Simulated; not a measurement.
# Ba2V2P2F2, r2SCAN with spin-orbit coupling: a self-consistent calculation at fixed positions

Program: an electronic-structure code (development build), plane waves with its own PAW datasets. The cell is a known structure type with other elements put in, at an estimated volume. It was generated, and needn't be a real material.

## Input

Lengths are in Å, energies in eV and positions fractional. Keys for the starting density, mixing and convergence are left out.

```yaml
crystal:
  lattice:
    - [4.126295, 0.0, 0.0]
    - [0.0, 4.126295, 0.0]
    - [0.0, 0.0, 9.383531]
  atoms:
    - { symbol: Ba, position: [0.25, 0.25, 0.33343] }
    - { symbol: Ba, position: [0.75, 0.75, 0.66657] }
    - { symbol: V, position: [0.25, 0.75, 0.0], spin: 2, spin_axis: [0.0, 0.0, 1.0] }
    - { symbol: V, position: [0.75, 0.25, 0.0], spin: -2, spin_axis: [0.0, 0.0, 1.0] }
    - { symbol: P, position: [0.75, 0.75, 0.1444] }
    - { symbol: P, position: [0.25, 0.25, 0.8556] }
    - { symbol: F, position: [0.25, 0.75, 0.5] }
    - { symbol: F, position: [0.75, 0.25, 0.5] }
kpoints:
  mp_grid: { grid: [4, 4, 2], shift: [0.5, 0.5, 0.0] }
magnetization:
  noncollinear: true
  spin_orbit: true
scf:
  occupations: { method: methfessel_paxton, width: 0.1691 }
hamiltonian:
  pseudopotentials: { kind: paw_fr }
  xc: r2scan
basis:
  ecutwfc: 500
```

## Result

- Free energy: -20883.2298 eV per cell, -2610.4037 eV per atom (its zero depends on the PAW datasets)
- Energy extrapolated to zero smearing: -20883.2337 eV per cell
- Valence electrons: 70
- k-points at the start of the run: 6
- Spin: spinor wavefunctions
- Total spin moment of the cell: about (0.0, 0.0, 0.0) μB

Electrons near each atom are the smooth valence density's integral over a sphere (radii in Å: Ba 1.40, V 1.40, P 1.39, F 0.96). The spheres may overlap, only waves up to 11 Å⁻¹ are summed, and the values aren't ionic charges. The spin moments are the program's own, under a smooth weight round each atom that overlaps its neighbours', so an atom can show some of a neighbour's spin and they needn't add up to the total.

| Atom | Electrons | Spin moment (x, y, z), μB |
|---|---|---|
| Ba 1 | 7.39 | 0.00, 0.00, 0.00 |
| Ba 2 | 7.39 | 0.00, 0.00, 0.00 |
| V 3 | 12.20 | 0.00, 0.00, 1.56 |
| V 4 | 12.20 | 0.00, 0.00, -1.56 |
| P 5 | 4.75 | 0.00, 0.00, 0.00 |
| P 6 | 4.75 | 0.00, 0.00, 0.00 |
| F 7 | 6.76 | 0.00, 0.00, 0.00 |
| F 8 | 6.76 | 0.00, 0.00, 0.00 |

Long-wave Fourier components of the smooth valence density, as its integral over the cell times exp(-iG·r), in electrons:

| h k l | d, Å | Re | Im |
|---|---|---|---|
| 0 0 1 | 9.383 | 7.78 | 0.00 |
| 0 0 2 | 4.692 | 26.3 | 0.00 |
| 0 1 1 | 3.777 | -4.13 | 0.00 |
| 0 1 -1 | 3.777 | 4.13 | 0.00 |
| 1 0 1 | 3.777 | -4.13 | 0.00 |
| 1 0 -1 | 3.777 | 4.13 | 0.00 |
| 0 0 3 | 3.128 | 9.49 | 0.00 |
| 0 1 2 | 3.099 | 10.1 | 0.00 |
| 0 1 -2 | 3.099 | -10.1 | 0.00 |
| 1 0 2 | 3.099 | 10.1 | 0.00 |
| 1 0 -2 | 3.099 | -10.1 | 0.00 |
| 1 1 0 | 2.918 | 17.3 | 0.00 |
| 1 -1 0 | 2.918 | -17.3 | 0.00 |
| 1 1 1 | 2.786 | 6.22 | 0.00 |

This state isn't known to be the ground state.
